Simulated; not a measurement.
# Pt4Sm4Ge8, a composed functional +U: a self-consistent calculation at fixed positions

Program: an electronic-structure code (development build), plane waves with its own PAW datasets. The cell is a known structure type with other elements put in, at an estimated volume. It was generated, and needn't be a real material.

## Input

Lengths are in Å, energies in eV and positions fractional. Keys for the starting density, mixing and convergence are left out.

```yaml
crystal:
  lattice:
    - [0.0, 0.0, 8.836366]
    - [4.359015, 0.0, 0.0]
    - [2.179508, 8.263053, -4.418183]
  atoms:
    - { symbol: Pt, position: [0.4006, 0.3534, 0.2932] }
    - { symbol: Pt, position: [0.1074, 0.6466, 0.7068] }
    - { symbol: Pt, position: [0.5994, 0.6466, 0.7068] }
    - { symbol: Pt, position: [0.8926, 0.3534, 0.2932] }
    - { symbol: Sm, position: [0.6866, 0.8134, 0.3732] }
    - { symbol: Sm, position: [0.3134, 0.1866, 0.6268] }
    - { symbol: Ge, position: [0.5848, 0.4152, 0.1696] }
    - { symbol: Ge, position: [0.4152, 0.5848, 0.8304] }
    - { symbol: Ge, position: [0.0753, 0.4247, 0.1506] }
    - { symbol: Ge, position: [0.9247, 0.5753, 0.8494] }
    - { symbol: Sm, position: [0.2595, 0.0, 0.0] }
    - { symbol: Sm, position: [0.7405, 0.0, 0.0] }
    - { symbol: Ge, position: [0.6324, 0.2091, 0.5818] }
    - { symbol: Ge, position: [0.0506, 0.7909, 0.4182] }
    - { symbol: Ge, position: [0.3676, 0.7909, 0.4182] }
    - { symbol: Ge, position: [0.9494, 0.2091, 0.5818] }
kpoints:
  mp_grid: { grid: [3, 4, 2], shift: [0.5, 0.0, 0.0] }
magnetization:
  spin_polarized: false
scf:
  occupations: { method: methfessel_paxton, width: 0.0684 }
hamiltonian:
  pseudopotentials: { kind: paw }
  xc: { exchange: r2scan, correlation: pbe }
  hubbard:
    projectors: all-electron-ortho-atomic
    sites: [{ species: Sm, l: f, u: 3.13, j: 0.72 }]
basis:
  ecutwfc: 500
```

## Result

- Free energy: -117581.1785 eV per cell, -7348.8237 eV per atom (its zero depends on the PAW datasets)
- Energy extrapolated to zero smearing: -117581.1786 eV per cell
- Valence electrons: 248
- k-points at the start of the run: 14 (the crystal's symmetry wasn't imposed)
- Spin: not polarised

Electrons near each atom are the smooth valence density's integral over a sphere (radii in Å: Pt 1.40, Sm 1.40, Ge 1.40). The spheres may overlap, only waves up to 11 Å⁻¹ are summed, and the values aren't ionic charges.

| Atom | Electrons |
|---|---|
| Pt 1 | 17.31 |
| Pt 2 | 17.31 |
| Pt 3 | 17.31 |
| Pt 4 | 17.31 |
| Sm 5 | 13.96 |
| Sm 6 | 13.96 |
| Ge 7 | 13.37 |
| Ge 8 | 13.37 |
| Ge 9 | 12.96 |
| Ge 10 | 12.96 |
| Sm 11 | 13.67 |
| Sm 12 | 13.67 |
| Ge 13 | 13.09 |
| Ge 14 | 13.09 |
| Ge 15 | 13.09 |
| Ge 16 | 13.09 |

Eigenvalues of the Hubbard occupation matrices (for one spin):

- Sm 5 4f: 0.00 0.01 0.01 0.01 0.93 0.94 0.96
- Sm 6 4f: 0.00 0.01 0.01 0.01 0.93 0.94 0.96
- Sm 11 4f: 0.00 0.00 0.00 0.01 0.93 0.94 0.98
- Sm 12 4f: 0.00 0.00 0.00 0.01 0.93 0.94 0.98

Long-wave Fourier components of the smooth valence density, as its integral over the cell times exp(-iG·r), in electrons:

| h k l | d, Å | Re | Im |
|---|---|---|---|
| 0 0 1 | 8.263 | -27.0 | 0.00 |
| 1 0 0 | 7.792 | -5.91 | 0.00 |
| 1 0 -1 | 7.792 | -5.91 | 0.00 |
| 1 0 1 | 4.675 | 8.76 | 0.00 |
| 1 0 -2 | 4.675 | 8.76 | 0.00 |
| 2 0 -1 | 4.418 | -28.7 | 0.00 |
| 0 1 1 | 4.215 | -30.3 | 0.00 |
| 0 1 0 | 4.215 | -30.3 | 0.00 |
| 0 0 2 | 4.131 | -21.0 | 0.00 |
| 1 1 0 | 3.909 | 2.43 | 0.00 |
| 1 -1 -1 | 3.909 | 2.43 | 0.00 |
| 2 0 0 | 3.896 | 16.9 | 0.00 |
| 2 0 -2 | 3.896 | 16.9 | 0.00 |
| 1 1 1 | 3.534 | -9.58 | 0.00 |

This state isn't known to be the ground state.
